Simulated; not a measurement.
# Re2Se6P2, BLYP: a self-consistent calculation at fixed positions

Program: an electronic-structure code (development build), plane waves with its own PAW datasets. The cell is a known structure type with other elements put in, at an estimated volume. It was generated, and needn't be a real material.

## Input

Lengths are in Å, energies in eV and positions fractional. Keys for the starting density, mixing and convergence are left out.

```yaml
crystal:
  lattice:
    - [6.29696, 0.0, 0.0]
    - [3.14848, -5.458073, 0.0]
    - [2.105372, 0.0, -6.818195]
  atoms:
    - { symbol: Re, position: [0.333, 0.334, 0.0] }
    - { symbol: Re, position: [0.667, 0.666, 0.0] }
    - { symbol: Se, position: [0.751, 0.0, 0.753] }
    - { symbol: Se, position: [0.249, 0.0, 0.247] }
    - { symbol: P, position: [0.057, 0.0, 0.829] }
    - { symbol: P, position: [0.943, 0.0, 0.171] }
    - { symbol: Se, position: [0.414, 0.668, 0.752] }
    - { symbol: Se, position: [0.918, 0.668, 0.248] }
    - { symbol: Se, position: [0.586, 0.332, 0.248] }
    - { symbol: Se, position: [0.082, 0.332, 0.752] }
kpoints:
  mp_grid: { grid: [4, 4, 3], shift: [0.0, 0.5, 0.5] }
magnetization:
  spin_polarized: false
scf:
  occupations: { method: cold, width: 0.0937 }
  lower_state_search: "off"
hamiltonian:
  pseudopotentials: { kind: paw }
  xc: blyp
basis:
  ecutwfc: 420
```

## Result

- Free energy: -56182.5067 eV per cell, -5618.2507 eV per atom (its zero depends on the PAW datasets)
- Energy extrapolated to zero smearing: -56182.5078 eV per cell
- Valence electrons: 136
- k-points at the start of the run: 16
- Spin: not polarised

Electrons near each atom are the smooth valence density's integral over a sphere (radii in Å: Re 1.40, Se 1.40, P 1.39). The spheres may overlap, only waves up to 11 Å⁻¹ are summed, and the values aren't ionic charges.

| Atom | Electrons |
|---|---|
| Re 1 | 13.38 |
| Re 2 | 13.38 |
| Se 3 | 15.18 |
| Se 4 | 15.18 |
| P 5 | 5.23 |
| P 6 | 5.23 |
| Se 7 | 15.17 |
| Se 8 | 15.17 |
| Se 9 | 15.17 |
| Se 10 | 15.17 |

Long-wave Fourier components of the smooth valence density, as its integral over the cell times exp(-iG·r), in electrons:

| h k l | d, Å | Re | Im |
|---|---|---|---|
| 0 0 1 | 6.818 | 31.5 | 0.00 |
| 0 1 0 | 5.458 | -4.91 | 0.00 |
| 1 0 0 | 5.269 | -5.09 | 0.00 |
| 1 1 0 | 5.269 | -5.09 | 0.00 |
| 1 0 1 | 4.814 | -6.53 | 0.00 |
| 1 1 1 | 4.814 | -6.53 | 0.00 |
| 0 1 1 | 4.261 | -8.07 | 0.00 |
| 0 1 -1 | 4.261 | -8.07 | 0.00 |
| 1 0 -1 | 3.729 | -9.41 | 0.00 |
| 1 1 -1 | 3.729 | -9.41 | 0.00 |
| 0 0 2 | 3.409 | -53.7 | 0.00 |
| 1 0 2 | 3.274 | -10.5 | 0.00 |
| 1 1 2 | 3.274 | -10.5 | 0.00 |
| 1 2 0 | 3.114 | 20.3 | 0.00 |

This state isn't known to be the ground state.
